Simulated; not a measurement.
# MnSb, PBEsol: a self-consistent calculation at fixed positions

Program: an electronic-structure code (development build), plane waves with its own PAW datasets. The cell is a known structure type with other elements put in, at an estimated volume. It was generated, and needn't be a real material.

## Input

Lengths are in Å, energies in eV and positions fractional. Keys for the starting density, mixing and convergence are left out.

```yaml
crystal:
  lattice:
    - [0.0, 2.76511069, 2.76511069]
    - [2.76511069, 0.0, 2.76511069]
    - [2.76511069, 2.76511069, 0.0]
  atoms:
    - { symbol: Mn, position: [0.0, 0.0, 0.0], spin: 4.0 }
    - { symbol: Sb, position: [0.5, 0.5, 0.5] }
kpoints:
  mp_grid: { grid: [6, 6, 6], shift: [0.0, 0.0, 0.0] }
magnetization:
  spin_polarized: true
scf:
  occupations: { method: fermi_dirac, width: 0.0306 }
hamiltonian:
  pseudopotentials: { kind: paw }
  xc: pbesol
basis:
  ecutwfc: 420
```

## Result

- Free energy: -10276.3824 eV per cell, -5138.1912 eV per atom (its zero depends on the PAW datasets)
- Energy extrapolated to zero smearing: -10276.3797 eV per cell
- Valence electrons: 30
- k-points at the start of the run: 16
- Spin: collinear
- Total spin moment of the cell: about 3.7 μB

Electrons near each atom are the smooth valence density's integral over a sphere (radii in Å: Mn 1.40, Sb 1.40). The spheres may overlap, only waves up to 11 Å⁻¹ are summed, and the values aren't ionic charges. The spin moments are the program's own, from other spheres that don't overlap.

| Atom | Electrons | Spin moment, μB |
|---|---|---|
| Mn 1 | 14.18 | 3.67 |
| Sb 2 | 13.22 | -0.09 |

Long-wave Fourier components of the smooth valence density, as its integral over the cell times exp(-iG·r), in electrons:

| h k l | d, Å | Re | Im |
|---|---|---|---|
| 0 0 1 | 3.193 | 1.39 | 0.00 |
| 0 1 0 | 3.193 | 1.39 | 0.00 |
| 1 0 0 | 3.193 | 1.39 | 0.00 |
| 1 1 1 | 3.193 | 1.39 | 0.00 |
| 0 1 1 | 2.765 | 18.0 | 0.00 |
| 1 0 1 | 2.765 | 18.0 | 0.00 |
| 1 1 0 | 2.765 | 18.0 | 0.00 |
| 0 1 -1 | 1.955 | 13.0 | 0.00 |
| 1 0 -1 | 1.955 | 13.0 | 0.00 |
| 1 1 2 | 1.955 | 13.0 | 0.00 |
| 1 2 1 | 1.955 | 13.0 | 0.00 |
| 1 -1 0 | 1.955 | 13.0 | 0.00 |
| 2 1 1 | 1.955 | 13.0 | 0.00 |
| 0 1 2 | 1.667 | 1.53 | 0.00 |

This state isn't known to be the ground state.
